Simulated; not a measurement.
# Al2Ca6H4, a composed functional: a self-consistent calculation at fixed positions

Program: an electronic-structure code (development build), plane waves with its own PAW datasets. The cell is a known structure type with other elements put in, then strained and with its atoms displaced. It was generated, and needn't be a real material.

## Input

Lengths are in Å, energies in eV and positions fractional. Keys for the starting density, mixing and convergence are left out.

```yaml
crystal:
  lattice:
    - [4.20335, 5.339817, 0.044102]
    - [4.303838, -5.418114, -0.075782]
    - [0.018628, -0.054926, -4.942944]
  atoms:
    - { symbol: Al, position: [0.749282, 0.325945, 0.767545] }
    - { symbol: Al, position: [0.290356, 0.675307, 0.270419] }
    - { symbol: Ca, position: [0.128396, 0.901496, 0.796747] }
    - { symbol: Ca, position: [0.873678, 0.129601, 0.262361] }
    - { symbol: Ca, position: [0.569684, 0.853954, 0.728728] }
    - { symbol: Ca, position: [0.419807, 0.186499, 0.250216] }
    - { symbol: Ca, position: [0.845367, 0.599321, 0.230781] }
    - { symbol: Ca, position: [0.215809, 0.408287, 0.7668] }
    - { symbol: H, position: [0.127648, 0.161891, 0.967594] }
    - { symbol: H, position: [0.899898, 0.843348, 0.46968] }
    - { symbol: H, position: [0.832416, 0.822792, 0.010709] }
    - { symbol: H, position: [0.137426, 0.135043, 0.482384] }
kpoints:
  mp_grid: { grid: [3, 3, 4], shift: [0.0, 0.5, 0.0] }
magnetization:
  spin_polarized: false
scf:
  occupations: { method: fermi_dirac, width: 0.0158 }
  lower_state_search: "off"
hamiltonian:
  pseudopotentials: { kind: paw }
  xc: { exchange: rpbe, correlation: lda }
basis:
  ecutwfc: 420
```

## Result

- Free energy: -12229.3724 eV per cell, -1019.1144 eV per atom (its zero depends on the PAW datasets)
- Energy extrapolated to zero smearing: -12229.3685 eV per cell
- Valence electrons: 70
- k-points at the start of the run: 19
- Spin: not polarised

Electrons near each atom are the smooth valence density's integral over a sphere (radii in Å: Al 1.40, Ca 1.40, H 0.66). The spheres may overlap, only waves up to 11 Å⁻¹ are summed, and the values aren't ionic charges.

| Atom | Electrons |
|---|---|
| Al 1 | 2.06 |
| Al 2 | 2.06 |
| Ca 3 | 8.61 |
| Ca 4 | 8.59 |
| Ca 5 | 8.49 |
| Ca 6 | 8.50 |
| Ca 7 | 8.64 |
| Ca 8 | 8.59 |
| H 9 | 0.77 |
| H 10 | 0.73 |
| H 11 | 0.76 |
| H 12 | 0.74 |

Long-wave Fourier components of the smooth valence density, as its integral over the cell times exp(-iG·r), in electrons:

| h k l | d, Å | Re | Im |
|---|---|---|---|
| 0 1 0 | 6.732 | 7.27 | -1.90 |
| 1 0 0 | 6.612 | 5.39 | -1.84 |
| 1 -1 0 | 5.377 | 3.51 | -0.40 |
| 0 0 1 | 4.942 | 2.29 | -0.54 |
| 1 1 0 | 4.253 | -7.66 | 1.79 |
| 0 1 1 | 4.021 | -11.1 | 2.49 |
| 1 0 -1 | 3.974 | -11.3 | 1.00 |
| 0 1 -1 | 3.947 | 9.38 | -1.22 |
| 1 0 1 | 3.943 | 15.7 | -4.14 |
| 1 -1 -1 | 3.679 | 12.3 | -3.97 |
| 1 -1 1 | 3.599 | -10.8 | -2.09 |
| 0 2 0 | 3.366 | -2.25 | 0.87 |
| 1 -2 0 | 3.325 | -3.26 | 2.28 |
| 2 0 0 | 3.306 | -2.86 | 3.86 |

This state isn't known to be the ground state.
